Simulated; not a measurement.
# Ag2F8Au2, a composed functional: a self-consistent calculation at fixed positions

Program: an electronic-structure code (development build), plane waves with its own PAW datasets. The cell is strained, with displaced atoms. It was generated, and needn't be a real material. It carries a charge of -1 e.

## Input

Lengths are in Å, energies in eV and positions fractional. Keys for the starting density, mixing and convergence are left out.

```yaml
crystal:
  lattice:
    - [0.111481, 5.789861, -0.167977]
    - [5.842096, 0.111481, 0.04484]
    - [2.934911, 3.107548, -5.478538]
  atoms:
    - { symbol: Ag, position: [0.277143, 0.256555, 0.47312] }
    - { symbol: Ag, position: [0.775497, 0.725843, 0.516714] }
    - { symbol: F, position: [0.522025, 0.033244, 0.237659] }
    - { symbol: F, position: [0.032732, 0.1887, 0.28619] }
    - { symbol: F, position: [0.26311, 0.723858, 0.210298] }
    - { symbol: F, position: [0.697075, 0.528865, 0.265106] }
    - { symbol: F, position: [0.973764, 0.782199, 0.761546] }
    - { symbol: F, position: [0.453167, 0.959003, 0.731343] }
    - { symbol: F, position: [0.271348, 0.44626, 0.767884] }
    - { symbol: F, position: [0.794887, 0.281706, 0.759629] }
    - { symbol: Au, position: [0.497269, 0.002538, 0.994216] }
    - { symbol: Au, position: [0.995243, 0.490238, 0.011248] }
kpoints:
  mp_grid: { grid: [4, 4, 4], shift: [0.0, 0.5, 0.5] }
magnetization:
  spin_polarized: false
scf:
  occupations: { method: fermi_dirac }
  lower_state_search: "off"
hamiltonian:
  pseudopotentials: { kind: paw }
  xc:
    exchange: { pbe: { weight: 1.0, kappa: 0.822, mu: 0.115 } }
    correlation: pbe
total_charge: -1
basis:
  ecutwfc: 420
```

## Result

- Free energy: -47331.6718 eV per cell, -3944.3060 eV per atom (its zero depends on the PAW datasets)
- Energy extrapolated to zero smearing: -47331.5924 eV per cell
- Valence electrons: 133
- k-points at the start of the run: 32
- Spin: not polarised

Electrons near each atom are the smooth valence density's integral over a sphere (radii in Å: Ag 1.40, F 0.96, Au 1.40). The spheres may overlap, only waves up to 11 Å⁻¹ are summed, and the values aren't ionic charges.

| Atom | Electrons |
|---|---|
| Ag 1 | 17.82 |
| Ag 2 | 17.77 |
| F 3 | 6.75 |
| F 4 | 6.65 |
| F 5 | 6.92 |
| F 6 | 6.74 |
| F 7 | 6.71 |
| F 8 | 6.64 |
| F 9 | 6.79 |
| F 10 | 6.74 |
| Au 11 | 19.05 |
| Au 12 | 18.67 |

Long-wave Fourier components of the smooth valence density, as the integral over the cell of the density times exp(-iG·r), in electrons:

| h k l | d, Å | Re | Im |
|---|---|---|---|
| 0 0 1 | 5.410 | 0.06 | -1.24 |
| 1 0 1 | 5.226 | -4.43 | 1.20 |
| 0 1 0 | 5.175 | -1.55 | -1.74 |
| 0 1 1 | 5.102 | -1.88 | 1.59 |
| 1 0 0 | 4.978 | -1.69 | -1.53 |
| 1 1 1 | 4.190 | -12.6 | -2.57 |
| 1 -1 0 | 4.029 | -12.1 | -5.67 |
| 1 1 2 | 3.362 | -51.2 | 3.91 |
| 1 -1 1 | 3.316 | -52.2 | 3.69 |
| 1 1 0 | 3.265 | -49.8 | -1.40 |
| 1 -1 -1 | 3.153 | -52.1 | 7.63 |
| 1 0 2 | 3.143 | 5.64 | 2.75 |
| 0 1 -1 | 3.092 | 4.57 | 0.90 |
| 0 1 2 | 3.045 | 8.30 | -0.30 |

This state isn't known to be the ground state.
